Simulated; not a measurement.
# La4S4F4, PBE: a self-consistent calculation at fixed positions

Program: an electronic-structure code (development build), plane waves with its own PAW datasets. The cell is strained, with displaced atoms. It was generated, and needn't be a real material.

## Input

Lengths are in Å, energies in eV and positions fractional. Keys for the starting density, mixing and convergence are left out.

```yaml
crystal:
  lattice:
    - [8.03183, 0.011077, -0.038482]
    - [0.005539, 3.987631, 0.004848]
    - [3.982588, 0.013935, 6.83264]
  atoms:
    - { symbol: La, position: [0.010859, 0.255749, 0.225602] }
    - { symbol: La, position: [0.508673, 0.247166, 0.235134] }
    - { symbol: La, position: [0.497407, 0.762196, 0.760924] }
    - { symbol: La, position: [0.985981, 0.748882, 0.771628] }
    - { symbol: S, position: [0.304163, 0.269983, 0.658108] }
    - { symbol: S, position: [0.799796, 0.229721, 0.644846] }
    - { symbol: S, position: [0.209446, 0.758299, 0.350445] }
    - { symbol: S, position: [0.697657, 0.738888, 0.353263] }
    - { symbol: F, position: [0.389531, 0.245971, 0.990265] }
    - { symbol: F, position: [0.879334, 0.240137, 0.998828] }
    - { symbol: F, position: [0.12969, 0.74483, 0.007782] }
    - { symbol: F, position: [0.622758, 0.749699, 0.003473] }
kpoints:
  mp_grid: { grid: [3, 5, 3], shift: [0.5, 0.5, 0.0] }
magnetization:
  spin_polarized: false
scf:
  occupations: { method: fermi_dirac }
  lower_state_search: "off"
hamiltonian:
  pseudopotentials: { kind: paw }
  xc: pbe
basis:
  ecutwfc: 420
```

## Result

- Free energy: -31867.8718 eV per cell, -2655.6560 eV per atom (its zero depends on the PAW datasets)
- Energy extrapolated to zero smearing: -31867.8717 eV per cell
- Valence electrons: 96
- k-points at the start of the run: 23
- Spin: not polarised

Electrons near each atom are the smooth valence density's integral over a sphere (radii in Å: La 1.40, S 1.32, F 0.96). The spheres may overlap, only waves up to 11 Å⁻¹ are summed, and the values aren't ionic charges.

| Atom | Electrons |
|---|---|
| La 1 | 8.16 |
| La 2 | 8.17 |
| La 3 | 8.20 |
| La 4 | 8.15 |
| S 5 | 5.45 |
| S 6 | 5.46 |
| S 7 | 5.44 |
| S 8 | 5.46 |
| F 9 | 6.72 |
| F 10 | 6.73 |
| F 11 | 6.73 |
| F 12 | 6.72 |

Long-wave Fourier components of the smooth valence density, as its integral over the cell times exp(-iG·r), in electrons:

| h k l | d, Å | Re | Im |
|---|---|---|---|
| 1 0 0 | 6.958 | -1.10 | 0.53 |
| 1 0 1 | 6.900 | 0.21 | -0.54 |
| 0 0 1 | 6.852 | 18.3 | 0.15 |
| 2 0 1 | 4.016 | 0.57 | -0.02 |
| 0 1 0 | 3.988 | 0.57 | 0.05 |
| 1 0 -1 | 3.987 | 0.78 | 0.20 |
| 1 0 2 | 3.954 | 0.47 | -0.37 |
| 2 0 0 | 3.479 | 10.1 | 0.12 |
| 1 1 0 | 3.462 | -0.14 | 0.63 |
| 1 -1 0 | 3.458 | -0.38 | 0.80 |
| 1 1 1 | 3.458 | -1.43 | -0.52 |
| 0 1 1 | 3.450 | -7.74 | 0.15 |
| 2 0 2 | 3.450 | -9.39 | -0.80 |
| 1 -1 1 | 3.447 | -1.01 | 0.58 |

This state isn't known to be the ground state.
